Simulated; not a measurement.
# B2Sb4Tl2, r2SCAN: a self-consistent calculation at fixed positions

Program: an electronic-structure code (development build), plane waves with its own PAW datasets. The cell is a known structure type with other elements put in, then strained and with its atoms displaced. It was generated, and needn't be a real material.

## Input

Lengths are in Å, energies in eV and positions fractional. Keys for the starting density, mixing and convergence are left out.

```yaml
crystal:
  lattice:
    - [0.00786, -0.111437, 6.186827]
    - [3.847409, -3.94868, 3.166652]
    - [3.802632, 3.911763, -3.157001]
  atoms:
    - { symbol: B, position: [0.799289, 0.525711, 0.534817] }
    - { symbol: B, position: [0.301375, 0.461352, 0.525058] }
    - { symbol: Sb, position: [0.669817, 0.561146, 0.88842] }
    - { symbol: Sb, position: [0.197057, 0.129854, 0.478357] }
    - { symbol: Sb, position: [0.309517, 0.51034, 0.164441] }
    - { symbol: Sb, position: [0.860994, 0.840841, 0.493741] }
    - { symbol: Tl, position: [0.289252, 0.984107, 0.023997] }
    - { symbol: Tl, position: [0.765902, 0.9971, 0.963654] }
kpoints:
  mp_grid: { grid: [4, 4, 4], shift: [0.0, 0.5, 0.0] }
magnetization:
  spin_polarized: false
scf:
  occupations: { method: fermi_dirac, width: 0.1308 }
  lower_state_search: "off"
hamiltonian:
  pseudopotentials: { kind: paw }
  xc: r2scan
basis:
  ecutwfc: 500
```

## Result

- Free energy: -49220.7209 eV per cell, -6152.5901 eV per atom (its zero depends on the PAW datasets)
- Energy extrapolated to zero smearing: -49220.6094 eV per cell
- Valence electrons: 92
- k-points at the start of the run: 32
- Spin: not polarised

Electrons near each atom are the smooth valence density's integral over a sphere (radii in Å: B 1.15, Sb 1.40, Tl 1.40). The spheres may overlap, only waves up to 11 Å⁻¹ are summed, and the values aren't ionic charges.

| Atom | Electrons |
|---|---|
| B 1 | 2.33 |
| B 2 | 2.46 |
| Sb 3 | 13.07 |
| Sb 4 | 13.05 |
| Sb 5 | 13.02 |
| Sb 6 | 13.12 |
| Tl 7 | 11.38 |
| Tl 8 | 11.36 |

Long-wave Fourier components of the smooth valence density, as its integral over the cell times exp(-iG·r), in electrons:

| h k l | d, Å | Re | Im |
|---|---|---|---|
| 0 1 0 | 5.469 | 7.54 | 7.89 |
| 0 0 1 | 5.417 | 6.97 | -3.15 |
| 1 1 -1 | 4.919 | 0.59 | -2.44 |
| 1 1 0 | 4.814 | -4.03 | 0.12 |
| 1 0 -1 | 4.804 | 1.70 | 4.57 |
| 1 0 0 | 4.751 | -0.03 | -2.49 |
| 0 1 -1 | 3.873 | -2.81 | 1.73 |
| 0 1 1 | 3.825 | -7.96 | 4.77 |
| 2 1 -1 | 3.092 | 18.8 | 0.54 |
| 1 2 -1 | 3.068 | 31.2 | -4.33 |
| 1 1 -2 | 3.047 | -21.3 | -1.72 |
| 1 2 0 | 3.031 | -18.0 | 0.49 |
| 1 0 -2 | 3.008 | 26.3 | 3.02 |
| 1 -1 -1 | 2.985 | -20.0 | 3.86 |

This state isn't known to be the ground state.
